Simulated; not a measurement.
# Rh8Si8, r2SCAN: a self-consistent calculation at fixed positions

Program: an electronic-structure code (development build), plane waves with its own PAW datasets. The cell is a slab in vacuum. It was generated, and needn't be a real material.

## Input

Lengths are in Å, energies in eV and positions fractional. Keys for the starting density, mixing and convergence are left out.

```yaml
crystal:
  lattice:
    - [3.18073, 0.0, 0.0]
    - [0.049866, 5.589584, 0.0]
    - [0.0, 0.0, 28.72908555]
  atoms:
    - { symbol: Rh, position: [0.235072, 0.01769, 0.44980357] }
    - { symbol: Rh, position: [0.212745, 0.001579, 0.67832794] }
    - { symbol: Rh, position: [0.734145, 0.98512, 0.37116778] }
    - { symbol: Rh, position: [0.705532, 0.023575, 0.58763724] }
    - { symbol: Rh, position: [0.770346, 0.506803, 0.34266804] }
    - { symbol: Rh, position: [0.79289, 0.491563, 0.569872] }
    - { symbol: Rh, position: [0.33496, 0.503225, 0.48210791] }
    - { symbol: Rh, position: [0.246013, 0.514133, 0.7041326] }
    - { symbol: Si, position: [0.24474, 0.812525, 0.31194927] }
    - { symbol: Si, position: [0.28876, 0.835434, 0.5356688] }
    - { symbol: Si, position: [0.781676, 0.166043, 0.29586741] }
    - { symbol: Si, position: [0.799761, 0.20345, 0.51020266] }
    - { symbol: Si, position: [0.730894, 0.700503, 0.42598642] }
    - { symbol: Si, position: [0.800081, 0.71356, 0.65114098] }
    - { symbol: Si, position: [0.165678, 0.29766, 0.39918382] }
    - { symbol: Si, position: [0.222716, 0.30912, 0.62006919] }
kpoints:
  mp_grid: { grid: [6, 3, 1], shift: [0.0, 0.5, 0.0] }
magnetization:
  spin_polarized: false
scf:
  occupations: { method: fermi_dirac }
  lower_state_search: "off"
hamiltonian:
  pseudopotentials: { kind: paw }
  xc: r2scan
efield:
  axis: 3
  dipole_correction: true
basis:
  ecutwfc: 500
```

## Result

- Free energy: -56439.5206 eV per cell, -3527.4700 eV per atom (its zero depends on the PAW datasets)
- Energy extrapolated to zero smearing: -56439.3869 eV per cell
- Valence electrons: 168
- k-points at the start of the run: 10
- Spin: not polarised

Electrons near each atom are the smooth valence density's integral over a sphere (radii in Å: Rh 1.40, Si 1.40). The spheres may overlap, only waves up to 11 Å⁻¹ are summed, and the values aren't ionic charges.

| Atom | Electrons |
|---|---|
| Rh 1 | 16.72 |
| Rh 2 | 16.32 |
| Rh 3 | 16.78 |
| Rh 4 | 16.69 |
| Rh 5 | 16.52 |
| Rh 6 | 16.61 |
| Rh 7 | 16.57 |
| Rh 8 | 16.13 |
| Si 9 | 3.41 |
| Si 10 | 3.65 |
| Si 11 | 3.32 |
| Si 12 | 3.82 |
| Si 13 | 3.84 |
| Si 14 | 3.75 |
| Si 15 | 3.94 |
| Si 16 | 3.85 |

Long-wave Fourier components of the smooth valence density, as its integral over the cell times exp(-iG·r), in electrons:

| h k l | d, Å | Re | Im |
|---|---|---|---|
| 0 0 1 | 28.729 | -118 | 9.47 |
| 0 0 2 | 14.364 | 19.8 | -2.48 |
| 0 0 3 | 9.576 | 34.6 | -10.7 |
| 0 0 4 | 7.182 | -19.6 | 7.43 |
| 0 0 5 | 5.746 | -12.9 | 11.2 |
| 0 1 0 | 5.590 | 1.15 | -1.10 |
| 0 1 1 | 5.487 | -2.77 | -0.48 |
| 0 1 -1 | 5.487 | -3.38 | 5.16 |
| 0 1 2 | 5.209 | 0.02 | -2.21 |
| 0 1 -2 | 5.209 | 4.81 | -6.48 |
| 0 1 3 | 4.827 | 12.7 | -0.70 |
| 0 1 -3 | 4.827 | 4.30 | 8.47 |
| 0 0 6 | 4.788 | 12.9 | -17.2 |
| 0 1 4 | 4.411 | -25.3 | 14.6 |

This state isn't known to be the ground state.
